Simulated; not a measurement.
# TlOs, PBE with spin-orbit coupling: a self-consistent calculation at fixed positions

Program: an electronic-structure code (development build), plane waves with its own PAW datasets. The cell is a known structure type with other elements put in, then strained and with its atoms displaced. It was generated, and needn't be a real material.

## Input

Lengths are in Å, energies in eV and positions fractional. Keys for the starting density, mixing and convergence are left out.

```yaml
crystal:
  lattice:
    - [-0.070791, 2.789955, 2.699411]
    - [2.789438, -0.05994, 2.68856]
    - [2.7599, 2.749566, -0.030403]
  atoms:
    - { symbol: Tl, position: [0.991344, 0.989487, 0.008871] }
    - { symbol: Os, position: [0.476742, 0.49295, 0.505085], spin: 2, spin_axis: [-0.01823, 0.71855, 0.69523] }
kpoints:
  mp_grid: { grid: [6, 6, 6], shift: [0.5, 0.5, 0.0] }
magnetization:
  noncollinear: true
  spin_orbit: true
scf:
  occupations: { method: fermi_dirac }
hamiltonian:
  pseudopotentials: { kind: paw_fr }
  xc: pbe
basis:
  ecutwfc: 420
```

## Result

- Free energy: -22890.3796 eV per cell, -11445.1898 eV per atom (its zero depends on the PAW datasets)
- Energy extrapolated to zero smearing: -22890.3295 eV per cell
- Valence electrons: 29
- k-points at the start of the run: 216
- Spin: spinor wavefunctions
- Total spin moment of the cell: about (0.2, 0.2, 0.8) μB

Electrons near each atom are the smooth valence density's integral over a sphere (radii in Å: Tl 1.40, Os 1.40). The spheres may overlap, only waves up to 11 Å⁻¹ are summed, and the values aren't ionic charges. The spin moments are the program's own, under a smooth weight round each atom that overlaps its neighbours', so an atom can show some of a neighbour's spin and they needn't add up to the total.

| Atom | Electrons | Spin moment (x, y, z), μB |
|---|---|---|
| Tl 1 | 11.56 | 0.00, 0.00, 0.01 |
| Os 2 | 14.59 | 0.16, 0.14, 0.61 |

Long-wave Fourier components of the smooth valence density, as its integral over the cell times exp(-iG·r), in electrons:

| h k l | d, Å | Re | Im |
|---|---|---|---|
| 1 0 0 | 3.246 | -2.21 | -1.03 |
| 0 1 0 | 3.229 | -2.31 | 0.06 |
| 0 0 1 | 3.187 | -2.29 | -0.10 |
| 1 1 1 | 3.139 | -2.16 | -1.04 |
| 0 1 1 | 2.808 | 14.8 | 0.17 |
| 1 0 1 | 2.798 | 14.7 | 0.95 |
| 1 1 0 | 2.709 | 13.9 | 2.26 |
| 1 -1 0 | 2.019 | 9.07 | 0.49 |
| 1 0 -1 | 1.965 | 8.53 | 1.28 |
| 0 1 -1 | 1.954 | 8.50 | 0.81 |
| 1 1 2 | 1.948 | 8.49 | 0.66 |
| 2 1 1 | 1.939 | 8.18 | 1.88 |
| 1 2 1 | 1.935 | 8.27 | 1.44 |
| 1 -1 -1 | 1.710 | -0.98 | -0.39 |

This state isn't known to be the ground state.
